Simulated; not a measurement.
# Sc8Ag8, r2SCAN: a self-consistent calculation at fixed positions

Program: an electronic-structure code (development build), plane waves with its own PAW datasets. The cell is a slab in vacuum. It was generated, and needn't be a real material.

## Input

Lengths are in Å, energies in eV and positions fractional. Keys for the starting density, mixing and convergence are left out.

```yaml
crystal:
  lattice:
    - [3.454413, 0.0, 0.0]
    - [-0.110236, -3.471738, 0.0]
    - [0.0, 0.0, 43.58752592]
  atoms:
    - { symbol: Sc, position: [0.499628, 0.523761, 0.19500992] }
    - { symbol: Sc, position: [0.491885, 0.48414, 0.27566417] }
    - { symbol: Sc, position: [0.532378, 0.506816, 0.35675914] }
    - { symbol: Sc, position: [0.550677, 0.496716, 0.43893745] }
    - { symbol: Sc, position: [0.575745, 0.4805, 0.52164843] }
    - { symbol: Sc, position: [0.598495, 0.51929, 0.60205842] }
    - { symbol: Sc, position: [0.621961, 0.527609, 0.68373382] }
    - { symbol: Sc, position: [0.620279, 0.494479, 0.76801574] }
    - { symbol: Ag, position: [0.016655, 0.039343, 0.23565249] }
    - { symbol: Ag, position: [0.052856, 0.002547, 0.31843287] }
    - { symbol: Ag, position: [0.048084, 0.995572, 0.4008338] }
    - { symbol: Ag, position: [0.024356, 0.953197, 0.48092114] }
    - { symbol: Ag, position: [0.082537, 0.981042, 0.55992332] }
    - { symbol: Ag, position: [0.096343, 0.985953, 0.64393666] }
    - { symbol: Ag, position: [0.125423, 0.998913, 0.72376893] }
    - { symbol: Ag, position: [0.171276, 0.019047, 0.80499008] }
kpoints:
  mp_grid: { grid: [5, 5, 1], shift: [0.5, 0.5, 0.0] }
magnetization:
  spin_polarized: false
scf:
  occupations: { method: fermi_dirac }
  lower_state_search: "off"
hamiltonian:
  pseudopotentials: { kind: paw }
  xc: r2scan
efield:
  axis: 3
  dipole_correction: true
basis:
  ecutwfc: 500
```

## Result

- Free energy: -77957.8106 eV per cell, -4872.3632 eV per atom (its zero depends on the PAW datasets)
- Energy extrapolated to zero smearing: -77957.4997 eV per cell
- Valence electrons: 240
- k-points at the start of the run: 13
- Spin: not polarised

Electrons near each atom are the smooth valence density's integral over a sphere (radii in Å: Sc 1.40, Ag 1.40). The spheres may overlap, only waves up to 11 Å⁻¹ are summed, and the values aren't ionic charges.

| Atom | Electrons |
|---|---|
| Sc 1 | 9.26 |
| Sc 2 | 9.34 |
| Sc 3 | 9.33 |
| Sc 4 | 9.35 |
| Sc 5 | 9.36 |
| Sc 6 | 9.32 |
| Sc 7 | 9.35 |
| Sc 8 | 9.33 |
| Ag 9 | 18.15 |
| Ag 10 | 18.15 |
| Ag 11 | 18.13 |
| Ag 12 | 18.13 |
| Ag 13 | 18.15 |
| Ag 14 | 18.14 |
| Ag 15 | 18.11 |
| Ag 16 | 18.02 |

Long-wave Fourier components of the smooth valence density, as its integral over the cell times exp(-iG·r), in electrons:

| h k l | d, Å | Re | Im |
|---|---|---|---|
| 0 0 1 | 43.587 | -104 | 4.10 |
| 0 0 2 | 21.794 | -47.2 | 3.67 |
| 0 0 3 | 14.529 | 4.32 | -1.14 |
| 0 0 4 | 10.897 | 28.8 | -4.30 |
| 0 0 5 | 8.717 | 16.5 | -3.92 |
| 0 0 6 | 7.265 | -4.12 | 1.10 |
| 0 0 7 | 6.227 | -17.9 | 9.04 |
| 0 0 8 | 5.448 | -12.3 | 1.83 |
| 0 0 9 | 4.843 | 10.8 | -3.16 |
| 0 0 10 | 4.359 | 11.7 | -15.8 |
| 0 0 11 | 3.962 | 2.51 | -4.63 |
| 0 0 12 | 3.632 | -2.67 | 50.7 |
| 0 1 0 | 3.472 | 54.7 | 3.57 |
| 0 1 1 | 3.461 | -27.9 | 2.44 |

This state isn't known to be the ground state.
